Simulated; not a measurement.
# Tl8Hg6, a composed functional: a self-consistent calculation at fixed positions

Program: an electronic-structure code (development build), plane waves with its own PAW datasets. The cell is a known structure type with other elements put in, at an estimated volume. It was generated, and needn't be a real material.

## Input

Lengths are in Å, energies in eV and positions fractional. Keys for the starting density, mixing and convergence are left out.

```yaml
crystal:
  lattice:
    - [-4.648589, 4.648589, 4.648589]
    - [4.648589, -4.648589, 4.648589]
    - [4.648589, 4.648589, -4.648589]
  atoms:
    - { symbol: Tl, position: [0.166, 0.166, 0.166] }
    - { symbol: Tl, position: [0.834, 0.5, 0.0] }
    - { symbol: Tl, position: [0.5, 0.0, 0.334] }
    - { symbol: Tl, position: [0.0, 0.834, 0.5] }
    - { symbol: Tl, position: [0.334, 0.5, 0.0] }
    - { symbol: Tl, position: [0.666, 0.666, 0.666] }
    - { symbol: Tl, position: [0.0, 0.334, 0.5] }
    - { symbol: Tl, position: [0.5, 0.0, 0.834] }
    - { symbol: Hg, position: [0.25, 0.625, 0.375] }
    - { symbol: Hg, position: [0.375, 0.25, 0.625] }
    - { symbol: Hg, position: [0.75, 0.875, 0.125] }
    - { symbol: Hg, position: [0.125, 0.75, 0.875] }
    - { symbol: Hg, position: [0.625, 0.375, 0.25] }
    - { symbol: Hg, position: [0.875, 0.125, 0.75] }
kpoints:
  mp_grid: { grid: [3, 3, 3], shift: [0.5, 0.5, 0.5] }
magnetization:
  spin_polarized: false
scf:
  occupations: { method: fermi_dirac }
  lower_state_search: "off"
hamiltonian:
  pseudopotentials: { kind: paw }
  xc: { exchange: { rpbe: 0.76, rpw86: 0.24 }, correlation: lda }
basis:
  ecutwfc: 420
```

## Result

- Free energy: -176201.8083 eV per cell, -12585.8434 eV per atom (its zero depends on the PAW datasets)
- Energy extrapolated to zero smearing: -176201.7206 eV per cell
- Valence electrons: 224
- k-points at the start of the run: 4
- Spin: not polarised

Electrons near each atom are the smooth valence density's integral over a sphere (radii in Å: Tl 1.40, Hg 1.40). The spheres may overlap, only waves up to 11 Å⁻¹ are summed, and the values aren't ionic charges.

| Atom | Electrons |
|---|---|
| Tl 1 | 11.28 |
| Tl 2 | 11.28 |
| Tl 3 | 11.28 |
| Tl 4 | 11.28 |
| Tl 5 | 11.28 |
| Tl 6 | 11.28 |
| Tl 7 | 11.28 |
| Tl 8 | 11.28 |
| Hg 9 | 18.61 |
| Hg 10 | 18.61 |
| Hg 11 | 18.61 |
| Hg 12 | 18.61 |
| Hg 13 | 18.61 |
| Hg 14 | 18.61 |

Long-wave Fourier components of the smooth valence density, as its integral over the cell times exp(-iG·r), in electrons:

| h k l | d, Å | Re | Im |
|---|---|---|---|
| 0 1 1 | 3.796 | 3.98 | 26.8 |
| 0 1 -2 | 3.796 | 3.98 | 26.8 |
| 0 2 -1 | 3.796 | -3.98 | 26.8 |
| 1 0 1 | 3.796 | 3.98 | 26.8 |
| 1 0 -2 | 3.796 | -3.98 | -26.8 |
| 1 1 0 | 3.796 | 3.98 | 26.8 |
| 1 1 -2 | 3.796 | -3.98 | -26.8 |
| 1 -2 0 | 3.796 | 3.98 | 26.8 |
| 1 -2 1 | 3.796 | -3.98 | -26.8 |
| 2 0 -1 | 3.796 | 3.98 | -26.8 |
| 2 -1 0 | 3.796 | -3.98 | 26.8 |
| 2 -1 -1 | 3.796 | -3.98 | 26.8 |
| 0 0 2 | 3.287 | -11.5 | 0.00 |
| 0 2 0 | 3.287 | -11.5 | 0.00 |

This state isn't known to be the ground state.
